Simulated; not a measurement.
# Tm2As4Cu2, r2SCAN: a self-consistent calculation at fixed positions

Program: an electronic-structure code (development build), plane waves with its own PAW datasets. The cell is strained, with displaced atoms. It was generated, and needn't be a real material.

## Input

Lengths are in Å, energies in eV and positions fractional. Keys for the starting density, mixing and convergence are left out.

```yaml
crystal:
  lattice:
    - [3.913361, -0.034616, -0.012989]
    - [-0.034616, 3.937161, -0.012497]
    - [-0.032954, -0.031707, 9.980262]
  atoms:
    - { symbol: Tm, position: [0.253072, 0.197496, 0.245685] }
    - { symbol: Tm, position: [0.748786, 0.7284, 0.731413] }
    - { symbol: As, position: [0.77582, 0.266033, 0.008094] }
    - { symbol: As, position: [0.237836, 0.775625, 0.002287] }
    - { symbol: As, position: [0.755795, 0.739866, 0.343852] }
    - { symbol: As, position: [0.251799, 0.249897, 0.662364] }
    - { symbol: Cu, position: [0.750611, 0.229338, 0.490692] }
    - { symbol: Cu, position: [0.243761, 0.723845, 0.491798] }
kpoints:
  mp_grid: { grid: [5, 5, 2], shift: [0.5, 0.0, 0.0] }
magnetization:
  spin_polarized: false
scf:
  occupations: { method: methfessel_paxton, width: 0.031 }
  lower_state_search: standard
hamiltonian:
  pseudopotentials: { kind: paw }
  xc: r2scan
basis:
  ecutwfc: 500
```

## Result

- Free energy: -58570.4860 eV per cell, -7321.3107 eV per atom (its zero depends on the PAW datasets)
- Energy extrapolated to zero smearing: -58570.4859 eV per cell
- Valence electrons: 144
- k-points at the start of the run: 26
- Spin: not polarised

Electrons near each atom are the smooth valence density's integral over a sphere (radii in Å: Tm 1.40, As 1.40, Cu 1.40). The spheres may overlap, only waves up to 11 Å⁻¹ are summed, and the values aren't ionic charges.

| Atom | Electrons |
|---|---|
| Tm 1 | 20.88 |
| Tm 2 | 20.87 |
| As 3 | 13.94 |
| As 4 | 13.94 |
| As 5 | 14.38 |
| As 6 | 14.29 |
| Cu 7 | 18.70 |
| Cu 8 | 18.70 |

Long-wave Fourier components of the smooth valence density, as its integral over the cell times exp(-iG·r), in electrons:

| h k l | d, Å | Re | Im |
|---|---|---|---|
| 0 0 1 | 9.980 | -25.7 | -2.80 |
| 0 0 2 | 4.990 | 10.2 | -3.09 |
| 0 1 0 | 3.937 | 2.82 | 0.59 |
| 1 0 0 | 3.913 | 3.28 | -0.13 |
| 0 1 -1 | 3.670 | 17.1 | 4.55 |
| 0 1 1 | 3.654 | -13.0 | -10.2 |
| 1 0 -1 | 3.651 | 16.9 | -2.62 |
| 1 0 1 | 3.635 | -13.2 | -3.41 |
| 0 0 3 | 3.327 | 16.8 | -7.39 |
| 0 1 -2 | 3.100 | 13.6 | 0.70 |
| 1 0 -2 | 3.089 | 18.7 | 0.61 |
| 0 1 2 | 3.081 | -19.0 | -0.01 |
| 1 0 2 | 3.069 | -11.8 | 1.33 |
| 1 -1 0 | 2.800 | 1.44 | -6.22 |

This state isn't known to be the ground state.
